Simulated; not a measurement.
# Ga4Cl4Te4, PBE: a self-consistent calculation at fixed positions

Program: an electronic-structure code (development build), plane waves with its own PAW datasets. The cell is strained, with displaced atoms. It was generated, and needn't be a real material.

## Input

Lengths are in Å, energies in eV and positions fractional. Keys for the starting density, mixing and convergence are left out.

```yaml
crystal:
  lattice:
    - [5.882972, -0.033438, 0.062125]
    - [-0.082658, 14.117906, -0.253293]
    - [0.043335, -0.071474, 4.168718]
  atoms:
    - { symbol: Ga, position: [0.018655, 0.311685, 0.006079] }
    - { symbol: Ga, position: [0.97997, 0.686972, 0.005751] }
    - { symbol: Ga, position: [0.518324, 0.186444, 0.503807] }
    - { symbol: Ga, position: [0.475486, 0.817088, 0.506569] }
    - { symbol: Cl, position: [0.264124, 0.429541, 0.999643] }
    - { symbol: Cl, position: [0.740072, 0.570868, 0.991863] }
    - { symbol: Cl, position: [0.768041, 0.071101, 0.503899] }
    - { symbol: Cl, position: [0.232703, 0.925489, 0.492984] }
    - { symbol: Te, position: [0.24439, 0.154899, 0.001165] }
    - { symbol: Te, position: [0.76203, 0.842052, 0.013719] }
    - { symbol: Te, position: [0.740636, 0.347132, 0.506468] }
    - { symbol: Te, position: [0.261719, 0.65383, 0.492038] }
kpoints:
  mp_grid: { grid: [3, 2, 4], shift: [0.5, 0.5, 0.5] }
magnetization:
  spin_polarized: false
scf:
  occupations: { method: fermi_dirac }
  lower_state_search: "off"
hamiltonian:
  pseudopotentials: { kind: paw }
  xc: pbe
basis:
  ecutwfc: 420
```

## Result

- Free energy: -47378.2692 eV per cell, -3948.1891 eV per atom (its zero depends on the PAW datasets)
- Energy extrapolated to zero smearing: -47378.2692 eV per cell
- Valence electrons: 144
- k-points at the start of the run: 12
- Spin: not polarised

Electrons near each atom are the smooth valence density's integral over a sphere (radii in Å: Ga 1.40, Cl 1.28, Te 1.40). The spheres may overlap, only waves up to 11 Å⁻¹ are summed, and the values aren't ionic charges.

| Atom | Electrons |
|---|---|
| Ga 1 | 12.11 |
| Ga 2 | 12.18 |
| Ga 3 | 12.11 |
| Ga 4 | 12.21 |
| Cl 5 | 6.23 |
| Cl 6 | 6.25 |
| Cl 7 | 6.22 |
| Cl 8 | 6.27 |
| Te 9 | 14.15 |
| Te 10 | 14.15 |
| Te 11 | 14.13 |
| Te 12 | 14.13 |

Long-wave Fourier components of the smooth valence density, as the integral over the cell of the density times exp(-iG·r), in electrons:

| h k l | d, Å | Re | Im |
|---|---|---|---|
| 0 1 0 | 14.111 | -0.15 | 0.22 |
| 0 2 0 | 7.055 | -38.4 | 0.20 |
| 1 0 0 | 5.882 | 0.17 | -0.33 |
| 1 -1 0 | 5.450 | -13.8 | -0.93 |
| 1 1 0 | 5.408 | -13.6 | -0.01 |
| 0 3 0 | 4.704 | -1.14 | 0.07 |
| 1 -2 0 | 4.542 | 25.1 | -0.03 |
| 1 2 0 | 4.494 | -25.6 | 0.16 |
| 0 0 1 | 4.166 | 0.00 | -1.14 |
| 0 1 -1 | 4.034 | -8.74 | 0.32 |
| 0 1 1 | 3.958 | -5.68 | -0.24 |
| 1 -3 0 | 3.693 | 33.2 | 0.93 |
| 1 3 0 | 3.654 | 35.6 | 0.37 |
| 0 2 -1 | 3.643 | -1.26 | -1.41 |

This state isn't known to be the ground state.
